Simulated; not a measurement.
# Cr2F4, PBE +U: a self-consistent calculation at fixed positions

Program: an electronic-structure code (development build), plane waves with its own PAW datasets. The cell is a known structure type with other elements put in, at an estimated volume. It was generated, and needn't be a real material.

## Input

Lengths are in Å, energies in eV and positions fractional. Keys for the starting density, mixing and convergence are left out.

```yaml
crystal:
  lattice:
    - [4.95438326, 0.0, 0.0]
    - [0.0, 4.95438326, 0.0]
    - [0.0, 0.0, 3.25677214]
  atoms:
    - { symbol: Cr, position: [0.0, 0.0, 0.0], spin: 4.0 }
    - { symbol: Cr, position: [0.5, 0.5, 0.5], spin: 4.0 }
    - { symbol: F, position: [0.304, 0.304, 0.0] }
    - { symbol: F, position: [0.696, 0.696, 0.0] }
    - { symbol: F, position: [0.804, 0.196, 0.5] }
    - { symbol: F, position: [0.196, 0.804, 0.5] }
kpoints:
  mp_grid: { grid: [4, 4, 6], shift: [0.0, 0.0, 0.5] }
magnetization:
  spin_polarized: true
scf:
  occupations: { method: fermi_dirac }
hamiltonian:
  pseudopotentials: { kind: paw }
  xc: pbe
  hubbard:
    projectors: all-electron-ortho-atomic
    sites: [{ species: Cr, l: d, u_eff: 4.7 }]
basis:
  ecutwfc: 420
```

## Result

- Free energy: -9988.1594 eV per cell, -1664.6932 eV per atom (its zero depends on the PAW datasets)
- Energy extrapolated to zero smearing: -9988.1594 eV per cell
- Valence electrons: 56
- k-points at the start of the run: 18
- Spin: collinear
- Total spin moment of the cell: about 8.0 μB

Electrons near each atom are the smooth valence density's integral over a sphere (radii in Å: Cr 1.40, F 0.96). The spheres may overlap, only waves up to 11 Å⁻¹ are summed, and the values aren't ionic charges. The spin moments are the program's own, from other spheres that don't overlap.

| Atom | Electrons | Spin moment, μB |
|---|---|---|
| Cr 1 | 13.03 | 3.28 |
| Cr 2 | 13.03 | 3.28 |
| F 3 | 6.74 | 0.03 |
| F 4 | 6.74 | 0.03 |
| F 5 | 6.74 | 0.03 |
| F 6 | 6.74 | 0.03 |

Long-wave Fourier components of the smooth valence density, as the integral over the cell of the density times exp(-iG·r), in electrons:

| h k l | d, Å | Re | Im |
|---|---|---|---|
| 1 1 0 | 3.503 | 22.8 | 0.00 |
| 1 -1 0 | 3.503 | 22.8 | 0.00 |
| 0 1 1 | 2.721 | 10.6 | 0.00 |
| 0 1 -1 | 2.721 | 10.6 | 0.00 |
| 1 0 1 | 2.721 | 10.6 | 0.00 |
| 1 0 -1 | 2.721 | 10.6 | 0.00 |
| 0 2 0 | 2.477 | 1.32 | 0.00 |
| 2 0 0 | 2.477 | 1.32 | 0.00 |
| 1 1 1 | 2.385 | -16.7 | 0.00 |
| 1 1 -1 | 2.385 | -16.7 | 0.00 |
| 1 -1 1 | 2.385 | 16.7 | 0.00 |
| 1 -1 -1 | 2.385 | 16.7 | 0.00 |
| 1 2 0 | 2.216 | 10.7 | 0.00 |
| 1 -2 0 | 2.216 | -10.7 | 0.00 |

This state isn't known to be the ground state.
